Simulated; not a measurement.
# La6Au6Ge6, PBE: a self-consistent calculation at fixed positions

Program: an electronic-structure code (development build), plane waves with its own PAW datasets. The cell is a slab in vacuum. It was generated, and needn't be a real material.

## Input

Lengths are in Å, energies in eV and positions fractional. Keys for the starting density, mixing and convergence are left out.

```yaml
crystal:
  lattice:
    - [4.585653, 0.0, 0.0]
    - [2.453132, 9.39139, 0.0]
    - [0.0, 0.0, 21.917285]
  atoms:
    - { symbol: La, position: [0.896934, 0.966978, 0.035821] }
    - { symbol: La, position: [0.541797, 0.781847, 0.198758] }
    - { symbol: La, position: [0.159934, 0.612579, 0.352992] }
    - { symbol: La, position: [0.725675, 0.370557, 0.122172] }
    - { symbol: La, position: [0.36046, 0.2036, 0.279765] }
    - { symbol: La, position: [0.983807, 0.02903, 0.441534] }
    - { symbol: Au, position: [0.354132, 0.114217, 0.133506] }
    - { symbol: Au, position: [0.986841, 0.930756, 0.291218] }
    - { symbol: Au, position: [0.624435, 0.748693, 0.455226] }
    - { symbol: Au, position: [0.090235, 0.628291, 0.103538] }
    - { symbol: Au, position: [0.704888, 0.464271, 0.266561] }
    - { symbol: Au, position: [0.365629, 0.272019, 0.42448] }
    - { symbol: Ge, position: [0.535138, 0.716329, 0.057485] }
    - { symbol: Ge, position: [0.164723, 0.541, 0.215369] }
    - { symbol: Ge, position: [0.800857, 0.373245, 0.375319] }
    - { symbol: Ge, position: [0.263348, 0.254845, 0.036673] }
    - { symbol: Ge, position: [0.89843, 0.06256, 0.187408] }
    - { symbol: Ge, position: [0.541325, 0.880095, 0.34813] }
kpoints:
  mp_grid: { grid: [4, 2, 1], shift: [0.0, 0.0, 0.0] }
magnetization:
  spin_polarized: false
scf:
  occupations: { method: fermi_dirac }
  lower_state_search: "off"
hamiltonian:
  pseudopotentials: { kind: paw }
  xc: pbe
basis:
  ecutwfc: 420
```

## Result

- Free energy: -142175.2921 eV per cell, -7898.6273 eV per atom (its zero depends on the PAW datasets)
- Energy extrapolated to zero smearing: -142175.0462 eV per cell
- Valence electrons: 264
- k-points at the start of the run: 6
- Spin: not polarised

Electrons near each atom are the smooth valence density's integral over a sphere (radii in Å: La 1.40, Au 1.40, Ge 1.40). The spheres may overlap, only waves up to 11 Å⁻¹ are summed, and the values aren't ionic charges.

| Atom | Electrons |
|---|---|
| La 1 | 8.08 |
| La 2 | 8.15 |
| La 3 | 8.16 |
| La 4 | 8.15 |
| La 5 | 8.10 |
| La 6 | 8.08 |
| Au 7 | 17.97 |
| Au 8 | 17.93 |
| Au 9 | 17.73 |
| Au 10 | 17.90 |
| Au 11 | 17.98 |
| Au 12 | 17.79 |
| Ge 13 | 12.81 |
| Ge 14 | 13.01 |
| Ge 15 | 12.91 |
| Ge 16 | 12.79 |
| Ge 17 | 12.99 |
| Ge 18 | 12.94 |

Long-wave Fourier components of the smooth valence density, as its integral over the cell times exp(-iG·r), in electrons:

| h k l | d, Å | Re | Im |
|---|---|---|---|
| 0 0 1 | 21.917 | 6.05 | -175 |
| 0 0 2 | 10.959 | -12.0 | -2.72 |
| 0 1 0 | 9.391 | 3.18 | 2.13 |
| 0 1 1 | 8.632 | -0.87 | -0.14 |
| 0 1 -1 | 8.632 | -0.84 | -3.16 |
| 0 0 3 | 7.306 | 3.44 | -55.9 |
| 0 1 2 | 7.131 | 8.26 | 2.59 |
| 0 1 -2 | 7.131 | 3.59 | 0.61 |
| 0 1 3 | 5.766 | -4.75 | -0.80 |
| 0 1 -3 | 5.766 | 1.66 | 1.18 |
| 0 0 4 | 5.479 | -10.9 | -4.15 |
| 0 1 4 | 4.733 | 16.7 | 13.4 |
| 0 1 -4 | 4.733 | -14.5 | 5.75 |
| 0 2 0 | 4.696 | -7.54 | -3.73 |

This state isn't known to be the ground state.
